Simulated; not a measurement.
# Fe4Bi8, PBE: a self-consistent calculation at fixed positions

Program: an electronic-structure code (development build), plane waves with its own PAW datasets. The cell is a known structure type with other elements put in, then strained and with its atoms displaced. It was generated, and needn't be a real material.

## Input

Lengths are in Å, energies in eV and positions fractional. Keys for the starting density, mixing and convergence are left out.

```yaml
crystal:
  lattice:
    - [3.048971, 5.266372, -0.013196]
    - [-3.052073, 5.268163, -0.004898]
    - [-0.013662, -0.017202, 9.985955]
  atoms:
    - { symbol: Fe, position: [0.306853, 0.362774, 0.056313] }
    - { symbol: Fe, position: [0.664525, 0.620778, 0.575398] }
    - { symbol: Fe, position: [0.33283, 0.280448, 0.460071] }
    - { symbol: Fe, position: [0.693039, 0.645342, 0.936325] }
    - { symbol: Bi, position: [0.965417, 0.001755, 0.00215] }
    - { symbol: Bi, position: [0.045591, 0.994489, 0.509246] }
    - { symbol: Bi, position: [0.367902, 0.821067, 0.229353] }
    - { symbol: Bi, position: [0.19095, 0.127067, 0.740765] }
    - { symbol: Bi, position: [0.852464, 0.311666, 0.261235] }
    - { symbol: Bi, position: [0.696865, 0.142737, 0.747978] }
    - { symbol: Bi, position: [0.875145, 0.794706, 0.275927] }
    - { symbol: Bi, position: [0.152325, 0.635036, 0.771496] }
kpoints:
  mp_grid: { grid: [4, 4, 2], shift: [0.5, 0.5, 0.5] }
magnetization:
  spin_polarized: false
scf:
  occupations: { method: fermi_dirac }
  lower_state_search: "off"
hamiltonian:
  pseudopotentials: { kind: paw }
  xc: pbe
basis:
  ecutwfc: 420
```

## Result

- Free energy: -117074.6774 eV per cell, -9756.2231 eV per atom (its zero depends on the PAW datasets)
- Energy extrapolated to zero smearing: -117074.1324 eV per cell
- Valence electrons: 184
- k-points at the start of the run: 16
- Spin: not polarised

Electrons near each atom are the smooth valence density's integral over a sphere (radii in Å: Fe 1.40, Bi 1.40). The spheres may overlap, only waves up to 11 Å⁻¹ are summed, and the values aren't ionic charges.

| Atom | Electrons |
|---|---|
| Fe 1 | 14.92 |
| Fe 2 | 14.92 |
| Fe 3 | 14.95 |
| Fe 4 | 14.92 |
| Bi 5 | 12.88 |
| Bi 6 | 12.95 |
| Bi 7 | 12.86 |
| Bi 8 | 12.95 |
| Bi 9 | 12.89 |
| Bi 10 | 12.93 |
| Bi 11 | 12.87 |
| Bi 12 | 12.89 |

Long-wave Fourier components of the smooth valence density, as its integral over the cell times exp(-iG·r), in electrons:

| h k l | d, Å | Re | Im |
|---|---|---|---|
| 0 0 1 | 9.986 | -0.52 | 4.69 |
| 0 1 0 | 5.281 | 4.48 | -1.16 |
| 1 0 0 | 5.278 | 13.4 | -1.36 |
| 1 1 0 | 5.267 | 3.77 | -4.76 |
| 0 0 2 | 4.993 | -3.76 | -1.54 |
| 1 0 -1 | 4.674 | 2.34 | 4.16 |
| 0 1 1 | 4.670 | -2.73 | 6.57 |
| 0 1 -1 | 4.667 | -8.93 | 6.17 |
| 1 1 -1 | 4.665 | 4.51 | 7.99 |
| 1 0 1 | 4.659 | 1.86 | 1.15 |
| 1 1 1 | 4.652 | -1.42 | 9.03 |
| 1 0 -2 | 3.635 | -2.68 | -10.8 |
| 1 1 -2 | 3.630 | -1.81 | 6.15 |
| 0 1 2 | 3.629 | -12.2 | -5.35 |

This state isn't known to be the ground state.
